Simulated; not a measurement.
# As2O2Zn2Sb2, HSE06: a self-consistent calculation at fixed positions

Program: an electronic-structure code (development build), plane waves with its own PAW datasets. The cell is a known structure type with other elements put in, then strained and with its atoms displaced. It was generated, and needn't be a real material.

## Input

Lengths are in Å, energies in eV and positions fractional. Keys for the starting density, mixing and convergence are left out.

```yaml
crystal:
  lattice:
    - [4.170433, -0.103908, 0.028644]
    - [-0.103908, 4.111786, -0.005819]
    - [0.06311, -0.012821, 9.343138]
  atoms:
    - { symbol: As, position: [0.744178, 0.827429, 0.321197] }
    - { symbol: As, position: [0.261544, 0.214621, 0.64498] }
    - { symbol: O, position: [0.277809, 0.794519, 0.528717] }
    - { symbol: O, position: [0.791996, 0.257024, 0.497782] }
    - { symbol: Zn, position: [0.173804, 0.753086, 0.982704] }
    - { symbol: Zn, position: [0.752212, 0.289822, 0.014827] }
    - { symbol: Sb, position: [0.244957, 0.268463, 0.145971] }
    - { symbol: Sb, position: [0.728045, 0.768157, 0.857235] }
kpoints:
  mp_grid: { grid: [3, 3, 1], shift: [0, 0, 0] }
magnetization:
  spin_polarized: false
scf:
  occupations: { method: methfessel_paxton, width: 0.2389 }
hamiltonian:
  pseudopotentials: { kind: paw }
  xc: hse06
basis:
  ecutwfc: 420
```

## Result

The hybrid ran on the mesh above. Its free energy and density were then corrected to a 4×5×2 mesh, by adding the change that a PBE run showed between the two meshes.

- Free energy: -30453.6345 eV per cell, -3806.7043 eV per atom (its zero depends on the PAW datasets)
- Valence electrons: 96
- k-points at the start of the run: 5
- Spin: not polarised

Electrons near each atom are the smooth valence density's integral over a sphere (radii in Å: As 1.40, O 0.95, Zn 1.40, Sb 1.40). The spheres may overlap, only waves up to 11 Å⁻¹ are summed, and the values aren't ionic charges.

| Atom | Electrons |
|---|---|
| As 1 | 13.25 |
| As 2 | 13.37 |
| O 3 | 5.43 |
| O 4 | 5.34 |
| Zn 5 | 11.82 |
| Zn 6 | 11.76 |
| Sb 7 | 13.35 |
| Sb 8 | 13.47 |

Long-wave Fourier components of the smooth valence density, as its integral over the cell times exp(-iG·r), in electrons:

| h k l | d, Å | Re | Im |
|---|---|---|---|
| 0 0 1 | 9.342 | 13.5 | -0.61 |
| 0 0 2 | 4.671 | 13.9 | -3.57 |
| 1 0 0 | 4.166 | 2.66 | 1.01 |
| 0 1 0 | 4.108 | 6.95 | -0.81 |
| 1 0 1 | 3.824 | 9.12 | 1.79 |
| 1 0 -1 | 3.786 | -1.20 | 4.58 |
| 0 1 -1 | 3.764 | -5.27 | 3.44 |
| 0 1 1 | 3.757 | -8.70 | 2.64 |
| 1 0 2 | 3.130 | -28.7 | -2.10 |
| 0 0 3 | 3.114 | 10.4 | 9.37 |
| 1 0 -2 | 3.088 | 38.5 | -2.27 |
| 0 1 -2 | 3.088 | 31.1 | -6.43 |
| 0 1 2 | 3.081 | -39.9 | 0.56 |
| 1 -1 0 | 3.001 | 10.9 | 0.04 |

This state isn't known to be the ground state.
